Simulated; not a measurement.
# Pr2In2Au4, PBE +U: a self-consistent calculation at fixed positions

Program: an electronic-structure code (development build), plane waves with its own PAW datasets. The cell is a known structure type with other elements put in, at an estimated volume. It was generated, and needn't be a real material.

## Input

Lengths are in Å, energies in eV and positions fractional. Keys for the starting density, mixing and convergence are left out.

```yaml
crystal:
  lattice:
    - [3.52928417, 3.52928417, 7.05856835]
    - [7.05856835, 3.52928417, 3.52928417]
    - [3.52928417, 7.05856835, 3.52928417]
  atoms:
    - { symbol: Pr, position: [0.25, 0.25, 0.25], spin: 2.0 }
    - { symbol: Pr, position: [0.75, 0.75, 0.75], spin: -2.0 }
    - { symbol: In, position: [0.0, 0.0, 0.0] }
    - { symbol: In, position: [0.5, 0.5, 0.5] }
    - { symbol: Au, position: [0.125, 0.125, 0.125] }
    - { symbol: Au, position: [0.625, 0.625, 0.625] }
    - { symbol: Au, position: [0.375, 0.375, 0.375] }
    - { symbol: Au, position: [0.875, 0.875, 0.875] }
kpoints:
  mp_grid: { grid: [4, 4, 4], shift: [0.0, 0.0, 0.0] }
magnetization:
  spin_polarized: true
scf:
  occupations: { method: fermi_dirac }
hamiltonian:
  pseudopotentials: { kind: paw }
  xc: pbe
  hubbard:
    projectors: all-electron-ortho-atomic
    sites: [{ species: Pr, l: f, u_eff: 4.11 }]
basis:
  ecutwfc: 420
```

## Result

- Free energy: -77666.1259 eV per cell, -9708.2657 eV per atom (its zero depends on the PAW datasets)
- Energy extrapolated to zero smearing: -77666.0629 eV per cell
- Valence electrons: 128
- k-points at the start of the run: 13
- Spin: collinear
- Total spin moment of the cell: about 0.0 μB

Electrons near each atom are the smooth valence density's integral over a sphere (radii in Å: Pr 1.40, In 1.40, Au 1.40). The spheres may overlap, only waves up to 11 Å⁻¹ are summed, and the values aren't ionic charges. The spin moments are the program's own, from other spheres that don't overlap.

| Atom | Electrons | Spin moment, μB |
|---|---|---|
| Pr 1 | 10.45 | 1.99 |
| Pr 2 | 10.45 | -1.99 |
| In 3 | 11.44 | 0.00 |
| In 4 | 11.44 | 0.00 |
| Au 5 | 17.89 | 0.00 |
| Au 6 | 17.89 | 0.00 |
| Au 7 | 17.89 | 0.00 |
| Au 8 | 17.89 | 0.00 |

Long-wave Fourier components of the smooth valence density, as the integral over the cell of the density times exp(-iG·r), in electrons:

| h k l | d, Å | Re | Im |
|---|---|---|---|
| 0 1 1 | 4.075 | 3.04 | 0.00 |
| 1 0 1 | 4.075 | 3.04 | 0.00 |
| 1 1 0 | 4.075 | 3.04 | 0.00 |
| 2 2 2 | 4.075 | 3.02 | 0.00 |
| 1 1 2 | 3.529 | -22.4 | 0.00 |
| 1 2 1 | 3.529 | -22.4 | 0.00 |
| 2 1 1 | 3.529 | -22.4 | 0.00 |
| 0 1 -1 | 2.496 | 59.3 | 0.00 |
| 1 0 -1 | 2.496 | 59.3 | 0.00 |
| 1 -1 0 | 2.496 | 59.3 | 0.00 |
| 2 3 3 | 2.496 | 59.3 | 0.00 |
| 3 2 3 | 2.496 | 59.3 | 0.00 |
| 3 3 2 | 2.496 | 59.3 | 0.00 |
| 0 0 2 | 2.128 | 4.61 | 0.00 |

This state isn't known to be the ground state. An open f shell has many self-consistent states, and a run often ends in a higher one.
